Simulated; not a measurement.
# F4Ni2, r2SCAN: a self-consistent calculation at fixed positions

Program: an electronic-structure code (development build), plane waves with its own PAW datasets. The cell is a known structure type with other elements put in, at an estimated volume. It was generated, and needn't be a real material.

## Input

Lengths are in Å, energies in eV and positions fractional. Keys for the starting density, mixing and convergence are left out.

```yaml
crystal:
  lattice:
    - [4.69785469, 0.0, 0.0]
    - [0.0, 4.69785469, 0.0]
    - [0.0, 0.0, 3.20004908]
  atoms:
    - { symbol: F, position: [0.3046, 0.3046, 0.0] }
    - { symbol: F, position: [0.1954, 0.8046, 0.5] }
    - { symbol: F, position: [0.6954, 0.6954, 0.0] }
    - { symbol: F, position: [0.8046, 0.1954, 0.5] }
    - { symbol: Ni, position: [0.0, 0.0, 0.0] }
    - { symbol: Ni, position: [0.5, 0.5, 0.5] }
kpoints:
  mp_grid: { grid: [4, 4, 6], shift: [0.5, 0.5, 0.5] }
magnetization:
  spin_polarized: false
scf:
  occupations: { method: fermi_dirac }
  lower_state_search: "off"
hamiltonian:
  pseudopotentials: { kind: paw }
  xc: r2scan
basis:
  ecutwfc: 500
```

## Result

- Free energy: -14928.0709 eV per cell, -2488.0118 eV per atom (its zero depends on the PAW datasets)
- Energy extrapolated to zero smearing: -14927.9643 eV per cell
- Valence electrons: 64
- k-points at the start of the run: 9
- Spin: not polarised

Electrons near each atom are the smooth valence density's integral over a sphere (radii in Å: F 0.96, Ni 1.38). The spheres may overlap, only waves up to 11 Å⁻¹ are summed, and the values aren't ionic charges.

| Atom | Electrons |
|---|---|
| F 1 | 6.71 |
| F 2 | 6.71 |
| F 3 | 6.71 |
| F 4 | 6.71 |
| Ni 5 | 17.46 |
| Ni 6 | 17.46 |

Long-wave Fourier components of the smooth valence density, as its integral over the cell times exp(-iG·r), in electrons:

| h k l | d, Å | Re | Im |
|---|---|---|---|
| 1 1 0 | 3.322 | 30.6 | 0.00 |
| 1 -1 0 | 3.322 | 30.6 | 0.00 |
| 0 1 1 | 2.645 | 18.5 | 0.00 |
| 0 1 -1 | 2.645 | 18.5 | 0.00 |
| 1 0 1 | 2.645 | 18.5 | 0.00 |
| 1 0 -1 | 2.645 | 18.5 | 0.00 |
| 0 2 0 | 2.349 | 9.35 | 0.00 |
| 2 0 0 | 2.349 | 9.35 | 0.00 |
| 1 1 1 | 2.305 | -16.2 | 0.00 |
| 1 1 -1 | 2.305 | -16.2 | 0.00 |
| 1 -1 1 | 2.305 | 16.2 | 0.00 |
| 1 -1 -1 | 2.305 | 16.2 | 0.00 |
| 1 2 0 | 2.101 | 10.0 | 0.00 |
| 1 -2 0 | 2.101 | -10.0 | 0.00 |

This state isn't known to be the ground state.
